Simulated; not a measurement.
# Lu8H16Cd, r2SCAN: a self-consistent calculation at fixed positions

Program: an electronic-structure code (development build), plane waves with its own PAW datasets. The cell is a crystal's, with a point defect. It was generated, and needn't be a real material.

## Input

Lengths are in Å, energies in eV and positions fractional. Keys for the starting density, mixing and convergence are left out.

```yaml
crystal:
  lattice:
    - [-0.019784, 5.143962, 5.183346]
    - [5.171438, -0.019825, 5.183387]
    - [5.218831, 0.027649, -5.230779]
  atoms:
    - { symbol: Lu, position: [0.974905, 0.026046, 0.016914] }
    - { symbol: Lu, position: [0.012649, 0.477227, 0.992197] }
    - { symbol: Lu, position: [0.515923, 0.986832, 0.013338] }
    - { symbol: Lu, position: [0.973028, 0.01934, 0.492308] }
    - { symbol: Lu, position: [0.491306, 0.494299, 0.992533] }
    - { symbol: Lu, position: [0.003214, 0.506934, 0.490368] }
    - { symbol: Lu, position: [0.488704, 0.992715, 0.49381] }
    - { symbol: Lu, position: [0.515291, 0.498269, 0.505837] }
    - { symbol: H, position: [0.246023, 0.117622, 0.112354] }
    - { symbol: H, position: [0.246441, 0.629038, 0.135827] }
    - { symbol: H, position: [0.714251, 0.150091, 0.092628] }
    - { symbol: H, position: [0.24778, 0.124892, 0.632903] }
    - { symbol: H, position: [0.759401, 0.642974, 0.113722] }
    - { symbol: H, position: [0.242366, 0.635511, 0.621007] }
    - { symbol: H, position: [0.759766, 0.112826, 0.631703] }
    - { symbol: H, position: [0.782585, 0.616274, 0.62942] }
    - { symbol: H, position: [0.738966, 0.358712, 0.360494] }
    - { symbol: H, position: [0.748442, 0.890452, 0.375331] }
    - { symbol: H, position: [0.234415, 0.379102, 0.361258] }
    - { symbol: H, position: [0.755233, 0.356266, 0.87442] }
    - { symbol: H, position: [0.244912, 0.866612, 0.386796] }
    - { symbol: H, position: [0.733006, 0.890323, 0.86223] }
    - { symbol: H, position: [0.250049, 0.375141, 0.865994] }
    - { symbol: H, position: [0.208455, 0.905896, 0.84346] }
    - { symbol: Cd, position: [0.061225, 0.653585, 0.261837] }
kpoints:
  mp_grid: { grid: [4, 3, 3], shift: [0.5, 0.0, 0.5] }
magnetization:
  spin_polarized: false
scf:
  occupations: { method: fermi_dirac }
  lower_state_search: "off"
hamiltonian:
  pseudopotentials: { kind: paw }
  xc: r2scan
basis:
  ecutwfc: 500
```

## Result

- Free energy: -126481.9181 eV per cell, -5059.2767 eV per atom (its zero depends on the PAW datasets)
- Energy extrapolated to zero smearing: -126481.8272 eV per cell
- Valence electrons: 236
- k-points at the start of the run: 18
- Spin: not polarised

Electrons near each atom are the smooth valence density's integral over a sphere (radii in Å: Lu 1.40, H 0.66, Cd 1.40). The spheres may overlap, only waves up to 11 Å⁻¹ are summed, and the values aren't ionic charges.

| Atom | Electrons |
|---|---|
| Lu 1 | 22.95 |
| Lu 2 | 23.10 |
| Lu 3 | 22.91 |
| Lu 4 | 22.92 |
| Lu 5 | 22.83 |
| Lu 6 | 23.11 |
| Lu 7 | 22.81 |
| Lu 8 | 23.03 |
| H 9 | 0.70 |
| H 10 | 0.69 |
| H 11 | 0.73 |
| H 12 | 0.67 |
| H 13 | 0.71 |
| H 14 | 0.68 |
| H 15 | 0.68 |
| H 16 | 0.69 |
| H 17 | 0.70 |
| H 18 | 0.70 |
| H 19 | 0.76 |
| H 20 | 0.71 |
| H 21 | 0.69 |
| H 22 | 0.68 |
| H 23 | 0.69 |
| H 24 | 0.67 |
| Cd 25 | 19.86 |

Long-wave Fourier components of the smooth valence density, as its integral over the cell times exp(-iG·r), in electrons:

| h k l | d, Å | Re | Im |
|---|---|---|---|
| 0 0 1 | 6.032 | -1.42 | -21.9 |
| 0 1 0 | 5.990 | -9.97 | 7.58 |
| 1 0 -1 | 5.989 | 4.44 | 18.6 |
| 1 1 0 | 5.959 | -3.75 | 16.6 |
| 1 1 -1 | 5.207 | -17.1 | -3.58 |
| 0 1 1 | 5.195 | 14.8 | -3.46 |
| 1 0 0 | 5.168 | 16.0 | -0.02 |
| 1 0 -2 | 3.694 | -16.4 | 6.31 |
| 0 1 -1 | 3.685 | -11.8 | -8.01 |
| 1 1 1 | 3.666 | 14.7 | 5.80 |
| 1 -1 -1 | 3.661 | 8.83 | -2.16 |
| 1 2 0 | 3.661 | -10.4 | -19.7 |
| 2 1 -1 | 3.651 | -15.4 | -6.83 |
| 1 1 -2 | 3.153 | 5.27 | -10.2 |

This state isn't known to be the ground state.
